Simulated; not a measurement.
# RhCd2, PBE with spin-orbit coupling: a self-consistent calculation at fixed positions

Program: an electronic-structure code (development build), plane waves with its own PAW datasets. The cell is a known structure type with other elements put in, then strained and with its atoms displaced. It was generated, and needn't be a real material.

## Input

Lengths are in Å, energies in eV and positions fractional. Keys for the starting density, mixing and convergence are left out.

```yaml
crystal:
  lattice:
    - [4.537239, -3.4e-05, 7.8e-05]
    - [-3.4e-05, 4.5374, 0.00045]
    - [5.1e-05, 0.000296, 2.98876]
  atoms:
    - { symbol: Rh, position: [0.958084, 0.018596, 0.012299] }
    - { symbol: Cd, position: [0.982808, 0.47862, 0.567976] }
    - { symbol: Cd, position: [0.458532, 0.004991, 0.456236] }
kpoints:
  mp_grid: { grid: [4, 4, 6], shift: [0.0, 0.0, 0.0] }
magnetization:
  noncollinear: true
  spin_orbit: true
scf:
  occupations: { method: fermi_dirac, width: 0.0247 }
hamiltonian:
  pseudopotentials: { kind: paw_fr }
  xc: pbe
basis:
  ecutwfc: 420
```

## Result

- Free energy: -22919.0967 eV per cell, -7639.6989 eV per atom (its zero depends on the PAW datasets)
- Energy extrapolated to zero smearing: -22919.0959 eV per cell
- Valence electrons: 57
- k-points at the start of the run: 52
- Spin: spinor wavefunctions, with every site's spin moment under 0.01 μB

Electrons near each atom are the smooth valence density's integral over a sphere (radii in Å: Rh 1.40, Cd 1.40). The spheres may overlap, only waves up to 11 Å⁻¹ are summed, and the values aren't ionic charges.

| Atom | Electrons |
|---|---|
| Rh 1 | 16.36 |
| Cd 2 | 18.91 |
| Cd 3 | 18.88 |

Long-wave Fourier components of the smooth valence density, as its integral over the cell times exp(-iG·r), in electrons:

| h k l | d, Å | Re | Im |
|---|---|---|---|
| 0 1 0 | 4.537 | 13.9 | -4.36 |
| 1 0 0 | 4.537 | 13.8 | 1.13 |
| 1 -1 0 | 3.208 | -17.0 | 0.54 |
| 1 1 0 | 3.208 | -16.1 | -4.93 |
| 0 0 1 | 2.989 | -14.4 | 1.08 |
| 0 1 1 | 2.496 | 8.56 | -7.91 |
| 1 0 1 | 2.496 | 7.70 | 11.2 |
| 1 0 -1 | 2.496 | 10.0 | -3.14 |
| 0 1 -1 | 2.496 | 7.64 | 9.34 |
| 0 2 0 | 2.269 | 28.6 | 0.30 |
| 2 0 0 | 2.269 | 26.5 | 11.5 |
| 1 1 1 | 2.187 | 26.6 | 3.57 |
| 1 -1 -1 | 2.187 | 26.5 | 7.53 |
| 1 -1 1 | 2.187 | 25.1 | 3.29 |

This state isn't known to be the ground state.
